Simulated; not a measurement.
# I2O8Eu2, r2SCAN +U: a self-consistent calculation at fixed positions

Program: an electronic-structure code (development build), plane waves with its own PAW datasets. The cell is a known structure type with other elements put in, at an estimated volume. It was generated, and needn't be a real material.

## Input

Lengths are in Å, energies in eV and positions fractional. Keys for the starting density, mixing and convergence are left out.

```yaml
crystal:
  lattice:
    - [0.0, 5.748509, 0.0]
    - [5.748509, 0.0, 0.0]
    - [2.874255, 2.874255, -6.312382]
  atoms:
    - { symbol: I, position: [0.5, 0.5, 0.0] }
    - { symbol: I, position: [0.25, 0.75, 0.5] }
    - { symbol: O, position: [0.25, 0.36, 0.64] }
    - { symbol: O, position: [0.11, 0.36, 0.14] }
    - { symbol: O, position: [0.11, 0.0, 0.64] }
    - { symbol: O, position: [0.75, 0.5, 0.14] }
    - { symbol: O, position: [0.5, 0.89, 0.86] }
    - { symbol: O, position: [0.64, 0.89, 0.36] }
    - { symbol: O, position: [0.64, 0.25, 0.86] }
    - { symbol: O, position: [0.0, 0.75, 0.36] }
    - { symbol: Eu, position: [0.0, 0.0, 0.0] }
    - { symbol: Eu, position: [0.75, 0.25, 0.5] }
kpoints:
  mp_grid: { grid: [4, 4, 3], shift: [0.0, 0.0, 0.5] }
magnetization:
  spin_polarized: false
scf:
  occupations: { method: fermi_dirac, width: 0.0155 }
hamiltonian:
  pseudopotentials: { kind: paw }
  xc: r2scan
  hubbard:
    projectors: all-electron-ortho-atomic
    sites: [{ species: Eu, l: f, u_eff: 2.19 }]
basis:
  ecutwfc: 500
```

## Result

- Free energy: -37141.4834 eV per cell, -3095.1236 eV per atom (its zero depends on the PAW datasets)
- Energy extrapolated to zero smearing: -37141.4822 eV per cell
- Valence electrons: 116
- k-points at the start of the run: 26 (the crystal's symmetry wasn't imposed)
- Spin: not polarised

Electrons near each atom are the smooth valence density's integral over a sphere (radii in Å: I 1.40, O 0.95, Eu 1.40). The spheres may overlap, only waves up to 11 Å⁻¹ are summed, and the values aren't ionic charges.

| Atom | Electrons |
|---|---|
| I 1 | 15.04 |
| I 2 | 15.03 |
| O 3 | 5.56 |
| O 4 | 5.56 |
| O 5 | 5.56 |
| O 6 | 5.56 |
| O 7 | 5.56 |
| O 8 | 5.56 |
| O 9 | 5.56 |
| O 10 | 5.56 |
| Eu 11 | 14.34 |
| Eu 12 | 14.34 |

Eigenvalues of the Hubbard occupation matrices (for one spin):

- Eu 11 4f: 0.01 0.02 0.04 0.05 0.99 0.99 0.99
- Eu 12 4f: 0.01 0.02 0.04 0.05 0.99 0.99 0.99

Long-wave Fourier components of the smooth valence density, as its integral over the cell times exp(-iG·r), in electrons:

| h k l | d, Å | Re | Im |
|---|---|---|---|
| 0 1 1 | 5.232 | 1.18 | 1.18 |
| 1 0 1 | 5.232 | 1.18 | -1.18 |
| 0 1 0 | 5.232 | 1.18 | -1.18 |
| 1 0 0 | 5.232 | 1.18 | 1.18 |
| 1 1 2 | 3.417 | 33.2 | 0.00 |
| 1 -1 1 | 3.417 | 33.2 | 0.00 |
| 1 -1 -1 | 3.417 | 33.2 | 0.00 |
| 1 1 0 | 3.417 | 33.2 | 0.00 |
| 0 1 2 | 3.396 | -13.9 | 13.9 |
| 1 0 2 | 3.396 | -13.9 | -13.9 |
| 0 1 -1 | 3.396 | -13.9 | -13.9 |
| 1 0 -1 | 3.396 | -13.9 | 13.9 |
| 0 0 2 | 3.156 | 33.1 | 0.00 |
| 0 2 1 | 2.874 | 37.2 | 0.00 |

This state isn't known to be the ground state.
